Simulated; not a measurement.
# H4Cl4, a composed functional: a self-consistent calculation at fixed positions

Program: an electronic-structure code (development build), plane waves with its own PAW datasets. The cell is strained, with displaced atoms. It was generated, and needn't be a real material.

## Input

Lengths are in Å, energies in eV and positions fractional. Keys for the starting density, mixing and convergence are left out.

```yaml
crystal:
  lattice:
    - [-5.270803, -0.00952, 6.060216]
    - [-0.044585, -5.319394, -0.029894]
    - [2.561056, 0.037169, 2.965615]
  atoms:
    - { symbol: H, position: [0.460765, 0.840406, 0.070874] }
    - { symbol: H, position: [0.9519, 0.847703, 0.069391] }
    - { symbol: H, position: [0.046036, 0.339961, 0.924507] }
    - { symbol: H, position: [0.538154, 0.348642, 0.91013] }
    - { symbol: Cl, position: [0.380674, 0.995633, 0.235997] }
    - { symbol: Cl, position: [0.865164, 0.000834, 0.248981] }
    - { symbol: Cl, position: [0.116122, 0.491378, 0.756263] }
    - { symbol: Cl, position: [0.626315, 0.503031, 0.746751] }
kpoints:
  mp_grid: { grid: [2, 2, 3], shift: [0, 0, 0] }
magnetization:
  spin_polarized: false
scf:
  occupations: { method: cold, width: 0.2066 }
hamiltonian:
  pseudopotentials: { kind: paw }
  xc: { preset: r2scan0, exx: 0.383 }
basis:
  ecutwfc: 500
```

## Result

The hybrid ran on the mesh above. Its free energy and density were then corrected to a 3×4×5 mesh, by adding the change that an r2SCAN run showed between the two meshes.

- Free energy: -4400.7144 eV per cell, -550.0893 eV per atom (its zero depends on the PAW datasets)
- Valence electrons: 32
- k-points at the start of the run: 8
- Spin: not polarised

Electrons near each atom are the smooth valence density's integral over a sphere (radii in Å: H 0.66, Cl 1.28). The spheres may overlap, only waves up to 11 Å⁻¹ are summed, and the values aren't ionic charges.

| Atom | Electrons |
|---|---|
| H 1 | 0.93 |
| H 2 | 0.86 |
| H 3 | 0.97 |
| H 4 | 0.86 |
| Cl 5 | 6.46 |
| Cl 6 | 6.42 |
| Cl 7 | 6.49 |
| Cl 8 | 6.42 |

Long-wave Fourier components of the smooth valence density, as its integral over the cell times exp(-iG·r), in electrons:

| h k l | d, Å | Re | Im |
|---|---|---|---|
| 1 0 0 | 7.950 | -0.19 | 0.74 |
| 0 1 0 | 5.319 | 0.01 | -0.07 |
| 1 1 0 | 4.431 | -0.72 | -0.32 |
| 1 -1 0 | 4.410 | -0.34 | 0.60 |
| 2 0 0 | 3.975 | 2.56 | 0.02 |
| 0 0 1 | 3.878 | 2.94 | 0.09 |
| 1 0 1 | 3.699 | 0.08 | 0.03 |
| 1 0 -1 | 3.305 | -0.17 | -0.77 |
| 2 1 0 | 3.192 | -1.89 | 15.8 |
| 2 -1 0 | 3.176 | 0.75 | 15.8 |
| 0 1 -1 | 3.163 | -0.93 | 15.7 |
| 0 1 1 | 3.104 | 1.51 | -15.2 |
| 1 -1 1 | 3.060 | 0.01 | 0.42 |
| 1 1 1 | 3.014 | 0.09 | -0.22 |

This state isn't known to be the ground state.
